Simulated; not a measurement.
# Rh2Fe2, a composed functional: a self-consistent calculation at fixed positions

Program: an electronic-structure code (development build), plane waves with its own PAW datasets. The cell is a known structure type with other elements put in, then strained and with its atoms displaced. It was generated, and needn't be a real material.

## Input

Lengths are in Å, energies in eV and positions fractional. Keys for the starting density, mixing and convergence are left out.

```yaml
crystal:
  lattice:
    - [4.130723, -0.001052, 0.013702]
    - [-0.001052, 4.138019, 0.005929]
    - [0.011013, 0.004766, 3.318692]
  atoms:
    - { symbol: Rh, position: [0.994096, 0.997459, 0.991758] }
    - { symbol: Fe, position: [0.996459, 0.485412, 0.480757] }
    - { symbol: Fe, position: [0.50208, 0.002854, 0.504168] }
    - { symbol: Rh, position: [0.493804, 0.502167, 0.005325] }
kpoints:
  mp_grid: { grid: [4, 4, 5], shift: [0.0, 0.0, 0.5] }
magnetization:
  spin_polarized: false
scf:
  occupations: { method: fermi_dirac }
  lower_state_search: "off"
hamiltonian:
  pseudopotentials: { kind: paw }
  xc: { exchange: { slater: 0.19, rpw86: 0.81 }, correlation: pbe }
basis:
  ecutwfc: 420
```

## Result

- Free energy: -21777.0613 eV per cell, -5444.2653 eV per atom (its zero depends on the PAW datasets)
- Energy extrapolated to zero smearing: -21776.8736 eV per cell
- Valence electrons: 66
- k-points at the start of the run: 42
- Spin: not polarised

Electrons near each atom are the smooth valence density's integral over a sphere (radii in Å: Rh 1.40, Fe 1.40). The spheres may overlap, only waves up to 11 Å⁻¹ are summed, and the values aren't ionic charges.

| Atom | Electrons |
|---|---|
| Rh 1 | 16.22 |
| Fe 2 | 15.64 |
| Fe 3 | 15.64 |
| Rh 4 | 16.22 |

Long-wave Fourier components of the smooth valence density, as the integral over the cell of the density times exp(-iG·r), in electrons:

| h k l | d, Å | Re | Im |
|---|---|---|---|
| 0 1 0 | 4.138 | 0.05 | -1.06 |
| 1 0 0 | 4.131 | 0.00 | 0.45 |
| 0 0 1 | 3.319 | -0.99 | -0.93 |
| 1 -1 0 | 2.924 | -1.61 | 1.50 |
| 1 1 0 | 2.923 | -1.56 | -0.11 |
| 1 0 1 | 2.595 | 0.06 | -1.12 |
| 0 1 1 | 2.592 | -0.23 | 3.73 |
| 0 1 -1 | 2.585 | -0.01 | -0.91 |
| 1 0 -1 | 2.579 | 0.07 | 0.35 |
| 1 1 1 | 2.201 | 33.1 | 2.34 |
| 1 -1 1 | 2.197 | 33.3 | 0.97 |
| 1 -1 -1 | 2.191 | 33.1 | -1.02 |
| 1 1 -1 | 2.186 | 33.2 | 0.34 |
| 0 2 0 | 2.069 | 31.1 | 1.30 |

This state isn't known to be the ground state. Spin polarisation was switched off, and a magnetic state may lie much lower.
